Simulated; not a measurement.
# P2Co2Nb8, PBE: a self-consistent calculation at fixed positions

Program: an electronic-structure code (development build), plane waves with its own PAW datasets. The cell is strained, with displaced atoms. It was generated, and needn't be a real material.

## Input

Lengths are in Å, energies in eV and positions fractional. Keys for the starting density, mixing and convergence are left out.

```yaml
crystal:
  lattice:
    - [6.219732, -0.029164, 0.001248]
    - [-0.029164, 6.244389, -0.024919]
    - [0.001019, -0.020349, 5.068413]
  atoms:
    - { symbol: P, position: [0.501191, 0.492732, 0.249101] }
    - { symbol: P, position: [0.484282, 0.479203, 0.758854] }
    - { symbol: Co, position: [0.997828, 0.011496, 0.273139] }
    - { symbol: Co, position: [0.018091, 0.997047, 0.748026] }
    - { symbol: Nb, position: [0.159839, 0.686409, 0.026896] }
    - { symbol: Nb, position: [0.307569, 0.175814, 0.996102] }
    - { symbol: Nb, position: [0.839345, 0.349646, 0.987028] }
    - { symbol: Nb, position: [0.67217, 0.824623, 0.997265] }
    - { symbol: Nb, position: [0.136794, 0.344488, 0.498078] }
    - { symbol: Nb, position: [0.365822, 0.838231, 0.501614] }
    - { symbol: Nb, position: [0.833674, 0.638464, 0.492769] }
    - { symbol: Nb, position: [0.668121, 0.172374, 0.512483] }
kpoints:
  mp_grid: { grid: [3, 3, 4], shift: [0.0, 0.5, 0.0] }
magnetization:
  spin_polarized: false
scf:
  occupations: { method: fermi_dirac }
  lower_state_search: "off"
hamiltonian:
  pseudopotentials: { kind: paw }
  xc: pbe
basis:
  ecutwfc: 420
```

## Result

- Free energy: -48186.5124 eV per cell, -4015.5427 eV per atom (its zero depends on the PAW datasets)
- Energy extrapolated to zero smearing: -48186.3195 eV per cell
- Valence electrons: 148
- k-points at the start of the run: 19
- Spin: not polarised

Electrons near each atom are the smooth valence density's integral over a sphere (radii in Å: P 1.39, Co 1.39, Nb 1.40). The spheres may overlap, only waves up to 11 Å⁻¹ are summed, and the values aren't ionic charges.

| Atom | Electrons |
|---|---|
| P 1 | 5.07 |
| P 2 | 5.08 |
| Co 3 | 17.11 |
| Co 4 | 17.11 |
| Nb 5 | 11.36 |
| Nb 6 | 11.44 |
| Nb 7 | 11.37 |
| Nb 8 | 11.27 |
| Nb 9 | 11.48 |
| Nb 10 | 11.32 |
| Nb 11 | 11.42 |
| Nb 12 | 11.42 |

Long-wave Fourier components of the smooth valence density, as its integral over the cell times exp(-iG·r), in electrons:

| h k l | d, Å | Re | Im |
|---|---|---|---|
| 0 1 0 | 6.244 | 20.6 | -1.42 |
| 1 0 0 | 6.220 | 26.3 | 0.09 |
| 0 0 1 | 5.068 | -2.34 | 0.01 |
| 1 -1 0 | 4.427 | 15.4 | -0.78 |
| 1 1 0 | 4.386 | 14.5 | -7.45 |
| 0 1 -1 | 3.951 | -2.85 | 0.61 |
| 1 0 1 | 3.930 | -0.27 | -3.55 |
| 1 0 -1 | 3.928 | -0.37 | -1.23 |
| 0 1 1 | 3.920 | 0.57 | 3.04 |
| 1 -1 1 | 3.344 | 5.63 | -2.50 |
| 1 1 -1 | 3.325 | -2.46 | 1.45 |
| 1 -1 -1 | 3.325 | 0.65 | -2.69 |
| 1 1 1 | 3.308 | -0.02 | 1.47 |
| 0 2 0 | 3.122 | 2.74 | 1.04 |

This state isn't known to be the ground state.
